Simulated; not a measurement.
# MnLi2O2, HSE06: a self-consistent calculation at fixed positions

Program: an electronic-structure code (development build), plane waves with its own PAW datasets. The cell is a known structure type with other elements put in, at an estimated volume. It was generated, and needn't be a real material.

## Input

Lengths are in Å, energies in eV and positions fractional. Keys for the starting density, mixing and convergence are left out.

```yaml
crystal:
  lattice:
    - [0.0, 2.80318, 0.0]
    - [3.775568, 0.0, 0.0]
    - [1.887784, 1.40159, -4.552268]
  atoms:
    - { symbol: Mn, position: [0.0, 0.5, 0.0], spin: 4.5 }
    - { symbol: Li, position: [0.293, 0.793, 0.414], spin: 0.0 }
    - { symbol: Li, position: [0.707, 0.207, 0.586], spin: 0.0 }
    - { symbol: O, position: [0.356, 0.356, 0.288], spin: 0.0 }
    - { symbol: O, position: [0.644, 0.644, 0.712], spin: 0.0 }
kpoints:
  mp_grid: { grid: [7, 5, 4], shift: [0, 0, 0] }
magnetization:
  spin_polarized: true
scf:
  occupations: { method: fermi_dirac }
hamiltonian:
  pseudopotentials: { kind: paw }
  xc: hse06
basis:
  ecutwfc: 420
```

## Result

- Free energy: -5445.9095 eV per cell, -1089.1819 eV per atom (its zero depends on the PAW datasets)
- Energy extrapolated to zero smearing: -5445.9095 eV per cell
- Valence electrons: 33
- k-points at the start of the run: 71
- Spin: collinear
- Total spin moment of the cell: about 3.0 μB

Electrons near each atom are the smooth valence density's integral over a sphere (radii in Å: Mn 1.40, Li 1.40, O 0.95). The spheres may overlap, only waves up to 11 Å⁻¹ are summed, and the values aren't ionic charges. The spin moments are the program's own, from other spheres that don't overlap.

| Atom | Electrons | Spin moment, μB |
|---|---|---|
| Mn 1 | 15.21 | 2.60 |
| Li 2 | 3.83 | 0.00 |
| Li 3 | 3.83 | 0.00 |
| O 4 | 5.82 | 0.04 |
| O 5 | 5.82 | 0.04 |

Long-wave Fourier components of the smooth valence density, as its integral over the cell times exp(-iG·r), in electrons:

| h k l | d, Å | Re | Im |
|---|---|---|---|
| 0 0 1 | 4.552 | 5.97 | 0.00 |
| 0 1 0 | 3.488 | -16.1 | 0.00 |
| 0 1 1 | 3.488 | -16.1 | 0.00 |
| 1 0 0 | 2.679 | 3.57 | 0.00 |
| 1 0 1 | 2.679 | 3.57 | 0.00 |
| 0 1 2 | 2.365 | -4.26 | 0.00 |
| 0 1 -1 | 2.365 | -4.26 | 0.00 |
| 0 0 2 | 2.276 | 3.86 | 0.00 |
| 1 1 1 | 2.251 | -4.52 | 0.00 |
| 1 -1 0 | 2.251 | -4.52 | 0.00 |
| 1 0 2 | 2.059 | 16.0 | 0.00 |
| 1 0 -1 | 2.059 | 16.0 | 0.00 |
| 1 1 0 | 2.018 | -6.46 | 0.00 |
| 1 1 2 | 2.018 | -6.46 | 0.00 |

This state isn't known to be the ground state.
